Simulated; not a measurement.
# Pd3, HSE06: a self-consistent calculation at fixed positions

Program: an electronic-structure code (development build), plane waves with its own PAW datasets. The cell is a crystal's, with a point defect. It was generated, and needn't be a real material.

## Input

Lengths are in Å, energies in eV and positions fractional. Keys for the starting density, mixing and convergence are left out.

```yaml
crystal:
  lattice:
    - [-0.025958, 3.935281, -0.020368]
    - [3.975285, -0.025958, -0.019788]
    - [1.994764, 1.975351, -4.004807]
  atoms:
    - { symbol: Pd, position: [0.745872, 0.217725, 0.496734] }
    - { symbol: Pd, position: [0.196783, 0.732129, 0.503189] }
    - { symbol: Pd, position: [0.509668, 0.483556, 0.996629] }
kpoints:
  mp_grid: { grid: [3, 3, 3], shift: [0, 0, 0] }
magnetization:
  spin_polarized: false
scf:
  occupations: { method: fermi_dirac }
hamiltonian:
  pseudopotentials: { kind: paw }
  xc: hse06
basis:
  ecutwfc: 420
```

## Result

The hybrid ran on the mesh above. Its free energy and density were then corrected to a 5×5×5 mesh, by adding the change that a PBE run showed between the two meshes.

- Free energy: -20924.0206 eV per cell, -6974.6735 eV per atom (its zero depends on the PAW datasets)
- Valence electrons: 54
- k-points at the start of the run: 14
- Spin: not polarised

Electrons near each atom are the smooth valence density's integral over a sphere (radii in Å: Pd 1.40). The spheres may overlap, only waves up to 11 Å⁻¹ are summed, and the values aren't ionic charges.

| Atom | Electrons |
|---|---|
| Pd 1 | 17.15 |
| Pd 2 | 17.16 |
| Pd 3 | 17.11 |

Long-wave Fourier components of the smooth valence density, as its integral over the cell times exp(-iG·r), in electrons:

| h k l | d, Å | Re | Im |
|---|---|---|---|
| 0 0 1 | 3.984 | -13.9 | 0.29 |
| 0 1 1 | 3.571 | -14.7 | -1.90 |
| 1 0 1 | 3.543 | -16.5 | -0.12 |
| 0 1 0 | 3.543 | -11.8 | -1.16 |
| 1 0 0 | 3.514 | -8.98 | 1.52 |
| 1 -1 0 | 2.815 | -10.8 | -2.31 |
| 1 1 1 | 2.778 | -9.63 | -6.54 |
| 1 -1 1 | 2.300 | 26.5 | -0.88 |
| 1 -1 -1 | 2.299 | 26.4 | -1.26 |
| 1 1 2 | 2.295 | 25.8 | 6.67 |
| 1 1 0 | 2.264 | 25.4 | 6.19 |
| 0 1 2 | 2.219 | -6.97 | -1.00 |
| 1 0 2 | 2.212 | -6.60 | 0.51 |
| 0 1 -1 | 2.198 | -8.82 | -0.75 |

This state isn't known to be the ground state.
